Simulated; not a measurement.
# Co3ZnSn4Ca4, r2SCAN: a self-consistent calculation at fixed positions

Program: an electronic-structure code (development build), plane waves with its own PAW datasets. The cell is a crystal's, with a point defect. It was generated, and needn't be a real material.

## Input

Lengths are in Å, energies in eV and positions fractional. Keys for the starting density, mixing and convergence are left out.

```yaml
crystal:
  lattice:
    - [7.245764, 0.046196, -0.043949]
    - [0.028458, 4.525504, 0.133341]
    - [-0.04599, 0.226504, 7.553427]
  atoms:
    - { symbol: Co, position: [0.308739, 0.263254, 0.399403] }
    - { symbol: Zn, position: [0.226977, 0.740273, 0.937043] }
    - { symbol: Co, position: [0.787768, 0.249801, 0.085999] }
    - { symbol: Co, position: [0.716318, 0.808508, 0.601475] }
    - { symbol: Sn, position: [0.161802, 0.301119, 0.062538] }
    - { symbol: Sn, position: [0.328547, 0.745632, 0.544509] }
    - { symbol: Sn, position: [0.683956, 0.254092, 0.378452] }
    - { symbol: Sn, position: [0.80963, 0.736558, 0.916939] }
    - { symbol: Ca, position: [0.034518, 0.260187, 0.70185] }
    - { symbol: Ca, position: [0.488324, 0.783857, 0.133866] }
    - { symbol: Ca, position: [0.530948, 0.234588, 0.824266] }
    - { symbol: Ca, position: [0.927613, 0.745619, 0.325986] }
kpoints:
  mp_grid: { grid: [3, 4, 3], shift: [0.5, 0.0, 0.5] }
magnetization:
  spin_polarized: false
scf:
  occupations: { method: cold, width: 0.021 }
  lower_state_search: "off"
hamiltonian:
  pseudopotentials: { kind: paw }
  xc: r2scan
basis:
  ecutwfc: 500
```

## Result

- Free energy: -50160.7673 eV per cell, -4180.0639 eV per atom (its zero depends on the PAW datasets)
- Energy extrapolated to zero smearing: -50160.7673 eV per cell
- Valence electrons: 159
- k-points at the start of the run: 19
- Spin: not polarised

Electrons near each atom are the smooth valence density's integral over a sphere (radii in Å: Co 1.39, Zn 1.40, Sn 1.40, Ca 1.40). The spheres may overlap, only waves up to 11 Å⁻¹ are summed, and the values aren't ionic charges.

| Atom | Electrons |
|---|---|
| Co 1 | 16.57 |
| Zn 2 | 11.67 |
| Co 3 | 16.88 |
| Co 4 | 16.61 |
| Sn 5 | 12.57 |
| Sn 6 | 12.38 |
| Sn 7 | 12.52 |
| Sn 8 | 12.56 |
| Ca 9 | 8.51 |
| Ca 10 | 8.67 |
| Ca 11 | 8.56 |
| Ca 12 | 8.62 |

Long-wave Fourier components of the smooth valence density, as its integral over the cell times exp(-iG·r), in electrons:

| h k l | d, Å | Re | Im |
|---|---|---|---|
| 0 0 1 | 7.543 | 2.72 | -5.86 |
| 1 0 0 | 7.245 | -4.53 | 9.86 |
| 1 0 -1 | 5.259 | 16.8 | 2.74 |
| 1 0 1 | 5.192 | 13.1 | 5.89 |
| 0 1 0 | 4.519 | 0.26 | -5.31 |
| 0 1 1 | 3.983 | -27.5 | -1.16 |
| 1 1 0 | 3.857 | -9.95 | 6.44 |
| 1 -1 0 | 3.812 | -0.12 | 10.7 |
| 0 1 -1 | 3.779 | 16.4 | -8.39 |
| 0 0 2 | 3.772 | 27.9 | 0.70 |
| 2 0 0 | 3.622 | -44.8 | 7.09 |
| 1 1 1 | 3.497 | 13.6 | -14.5 |
| 1 -1 -1 | 3.483 | -11.4 | -3.36 |
| 1 1 -1 | 3.375 | 10.1 | -1.28 |

This state isn't known to be the ground state.
